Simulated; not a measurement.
# Ta2Cr4, PBEsol: a self-consistent calculation at fixed positions

Program: an electronic-structure code (development build), plane waves with its own PAW datasets. The cell is a known structure type with other elements put in, at an estimated volume. It was generated, and needn't be a real material.

## Input

Lengths are in Å, energies in eV and positions fractional. Keys for the starting density, mixing and convergence are left out.

```yaml
crystal:
  lattice:
    - [0.0, 3.529186, 3.529186]
    - [3.529186, 0.0, 3.529186]
    - [3.529186, 3.529186, 0.0]
  atoms:
    - { symbol: Ta, position: [0.0, 0.0, 0.0] }
    - { symbol: Ta, position: [0.25, 0.25, 0.25] }
    - { symbol: Cr, position: [0.625, 0.625, 0.625] }
    - { symbol: Cr, position: [0.125, 0.625, 0.625] }
    - { symbol: Cr, position: [0.625, 0.625, 0.125] }
    - { symbol: Cr, position: [0.625, 0.125, 0.625] }
kpoints:
  mp_grid: { grid: [5, 5, 5], shift: [0.0, 0.0, 0.0] }
magnetization:
  spin_polarized: false
scf:
  occupations: { method: fermi_dirac }
  lower_state_search: "off"
hamiltonian:
  pseudopotentials: { kind: paw }
  xc: pbesol
basis:
  ecutwfc: 420
```

## Result

- Free energy: -33010.1452 eV per cell, -5501.6909 eV per atom (its zero depends on the PAW datasets)
- Energy extrapolated to zero smearing: -33010.0454 eV per cell
- Valence electrons: 82
- k-points at the start of the run: 10
- Spin: not polarised

Electrons near each atom are the smooth valence density's integral over a sphere (radii in Å: Ta 1.40, Cr 1.40). The spheres may overlap, only waves up to 11 Å⁻¹ are summed, and the values aren't ionic charges.

| Atom | Electrons |
|---|---|
| Ta 1 | 11.10 |
| Ta 2 | 11.10 |
| Cr 3 | 13.80 |
| Cr 4 | 13.80 |
| Cr 5 | 13.80 |
| Cr 6 | 13.80 |

Long-wave Fourier components of the smooth valence density, as its integral over the cell times exp(-iG·r), in electrons:

| h k l | d, Å | Re | Im |
|---|---|---|---|
| 0 0 1 | 4.075 | -6.95 | 6.95 |
| 0 1 0 | 4.075 | -6.95 | 6.95 |
| 1 0 0 | 4.075 | -6.95 | 6.95 |
| 1 1 1 | 4.075 | -6.95 | -6.95 |
| 1 2 1 | 2.495 | 10.1 | 0.00 |
| 2 1 1 | 2.495 | 10.1 | 0.00 |
| 0 1 -1 | 2.495 | 10.1 | 0.00 |
| 1 0 -1 | 2.495 | 10.1 | 0.00 |
| 1 1 2 | 2.495 | 10.1 | 0.00 |
| 1 -1 0 | 2.495 | 10.1 | 0.00 |
| 1 2 2 | 2.128 | 13.7 | -13.7 |
| 2 1 2 | 2.128 | 13.7 | -13.7 |
| 0 1 2 | 2.128 | 13.7 | 13.7 |
| 0 2 1 | 2.128 | 13.7 | 13.7 |

This state isn't known to be the ground state.
